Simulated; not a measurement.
# Lu2S2, r2SCAN: a self-consistent calculation at fixed positions

Program: an electronic-structure code (development build), plane waves with its own PAW datasets. The cell is a slab in vacuum. It was generated, and needn't be a real material.

## Input

Lengths are in Å, energies in eV and positions fractional. Keys for the starting density, mixing and convergence are left out.

```yaml
crystal:
  lattice:
    - [3.764996, 0.0, 0.0]
    - [1.89686, -3.246131, 0.0]
    - [0.0, 0.0, 15.763104]
  atoms:
    - { symbol: Lu, position: [0.10086, 0.044096, 0.035098] }
    - { symbol: Lu, position: [0.378479, 0.498787, 0.240412] }
    - { symbol: S, position: [0.766263, 0.739252, 0.137734] }
    - { symbol: S, position: [0.146877, 0.022316, 0.330284] }
kpoints:
  mp_grid: { grid: [6, 6, 1], shift: [0.5, 0.5, 0.0] }
magnetization:
  spin_polarized: false
scf:
  occupations: { method: fermi_dirac }
  lower_state_search: "off"
hamiltonian:
  pseudopotentials: { kind: paw }
  xc: r2scan
basis:
  ecutwfc: 500
```

## Result

- Free energy: -31304.5292 eV per cell, -7826.1323 eV per atom (its zero depends on the PAW datasets)
- Energy extrapolated to zero smearing: -31304.4997 eV per cell
- Valence electrons: 62
- k-points at the start of the run: 18
- Spin: not polarised

Electrons near each atom are the smooth valence density's integral over a sphere (radii in Å: Lu 1.40, S 1.32). The spheres may overlap, only waves up to 11 Å⁻¹ are summed, and the values aren't ionic charges.

| Atom | Electrons |
|---|---|
| Lu 1 | 22.76 |
| Lu 2 | 23.20 |
| S 3 | 5.61 |
| S 4 | 5.52 |

Long-wave Fourier components of the smooth valence density, as the integral over the cell of the density times exp(-iG·r), in electrons:

| h k l | d, Å | Re | Im |
|---|---|---|---|
| 0 0 1 | 15.763 | 26.3 | -39.4 |
| 0 0 2 | 7.882 | -5.77 | -13.4 |
| 0 0 3 | 5.254 | 13.8 | 5.80 |
| 0 0 4 | 3.941 | 26.4 | -12.8 |
| 1 1 0 | 3.263 | 22.4 | -4.03 |
| 1 0 0 | 3.251 | 3.42 | -22.5 |
| 0 1 0 | 3.246 | 1.91 | -2.42 |
| 1 1 1 | 3.195 | 15.9 | -25.6 |
| 1 1 -1 | 3.195 | 1.70 | 2.74 |
| 1 0 1 | 3.184 | -2.16 | -0.08 |
| 1 0 -1 | 3.184 | 26.8 | -15.8 |
| 0 1 1 | 3.179 | 14.6 | 8.82 |
| 0 1 -1 | 3.179 | 13.1 | -14.2 |
| 0 0 5 | 3.153 | 10.4 | -27.9 |

This state isn't known to be the ground state.
